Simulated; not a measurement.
# Os5Dy, a composed functional +U: a self-consistent calculation at fixed positions

Program: an electronic-structure code (development build), plane waves with its own PAW datasets. The cell is a known structure type with other elements put in, at an estimated volume. It was generated, and needn't be a real material.

## Input

Lengths are in Å, energies in eV and positions fractional. Keys for the starting density, mixing and convergence are left out.

```yaml
crystal:
  lattice:
    - [2.567435, 4.446923, 0.0]
    - [-2.567435, 4.446923, 0.0]
    - [0.0, 0.0, 4.296523]
  atoms:
    - { symbol: Os, position: [0.3333, 0.3334, 0.0] }
    - { symbol: Os, position: [0.6666, 0.6667, 0.0] }
    - { symbol: Os, position: [0.5, 0.5, 0.5] }
    - { symbol: Os, position: [0.5, 0.0, 0.5] }
    - { symbol: Os, position: [0.0, 0.5, 0.5] }
    - { symbol: Dy, position: [0.0, 0.0, 0.0] }
kpoints:
  mp_grid: { grid: [4, 4, 4], shift: [0.0, 0.0, 0.5] }
magnetization:
  spin_polarized: false
scf:
  occupations: { method: fermi_dirac }
hamiltonian:
  pseudopotentials: { kind: paw }
  xc: { exchange: r2scan, correlation: pbe }
  hubbard:
    projectors: all-electron-ortho-atomic
    sites:
      - { species: Dy, l: f, u_eff: 5.91 }
      - { species: Os, l: d, u_eff: 2.51 }
basis:
  ecutwfc: 500
```

## Result

- Free energy: -67572.3827 eV per cell, -11262.0638 eV per atom (its zero depends on the PAW datasets)
- Energy extrapolated to zero smearing: -67572.2366 eV per cell
- Valence electrons: 100
- k-points at the start of the run: 32 (the crystal's symmetry wasn't imposed)
- Spin: not polarised

Electrons near each atom are the smooth valence density's integral over a sphere (radii in Å: Os 1.40, Dy 1.40). The spheres may overlap, only waves up to 11 Å⁻¹ are summed, and the values aren't ionic charges.

| Atom | Electrons |
|---|---|
| Os 1 | 15.20 |
| Os 2 | 15.20 |
| Os 3 | 15.33 |
| Os 4 | 15.33 |
| Os 5 | 15.33 |
| Dy 6 | 17.94 |

Eigenvalues of the Hubbard occupation matrices (for one spin):

- Os 1 5d: 0.66 0.66 0.71 0.72 0.74
- Os 2 5d: 0.66 0.66 0.71 0.72 0.74
- Os 3 5d: 0.66 0.66 0.69 0.70 0.75
- Os 4 5d: 0.66 0.66 0.69 0.70 0.75
- Os 5 5d: 0.66 0.67 0.70 0.70 0.75
- Dy 6 4f: 0.00 0.00 0.68 1.00 1.00 1.00 1.00

Long-wave Fourier components of the smooth valence density, as its integral over the cell times exp(-iG·r), in electrons:

| h k l | d, Å | Re | Im |
|---|---|---|---|
| 0 1 0 | 4.447 | -8.68 | 0.00 |
| 1 0 0 | 4.447 | -8.67 | 0.00 |
| 1 1 0 | 4.447 | -8.67 | 0.00 |
| 0 0 1 | 4.296 | 3.54 | 0.00 |
| 0 1 1 | 3.090 | 12.8 | 0.00 |
| 0 1 -1 | 3.090 | 12.8 | 0.00 |
| 1 0 1 | 3.090 | 12.8 | 0.00 |
| 1 0 -1 | 3.090 | 12.8 | 0.00 |
| 1 1 1 | 3.090 | 12.8 | 0.00 |
| 1 1 -1 | 3.090 | 12.8 | 0.00 |
| 1 -1 0 | 2.567 | 18.6 | 0.01 |
| 1 2 0 | 2.567 | 18.6 | 0.00 |
| 2 1 0 | 2.567 | 18.6 | 0.00 |
| 0 2 0 | 2.224 | 21.9 | 0.00 |

This state isn't known to be the ground state.
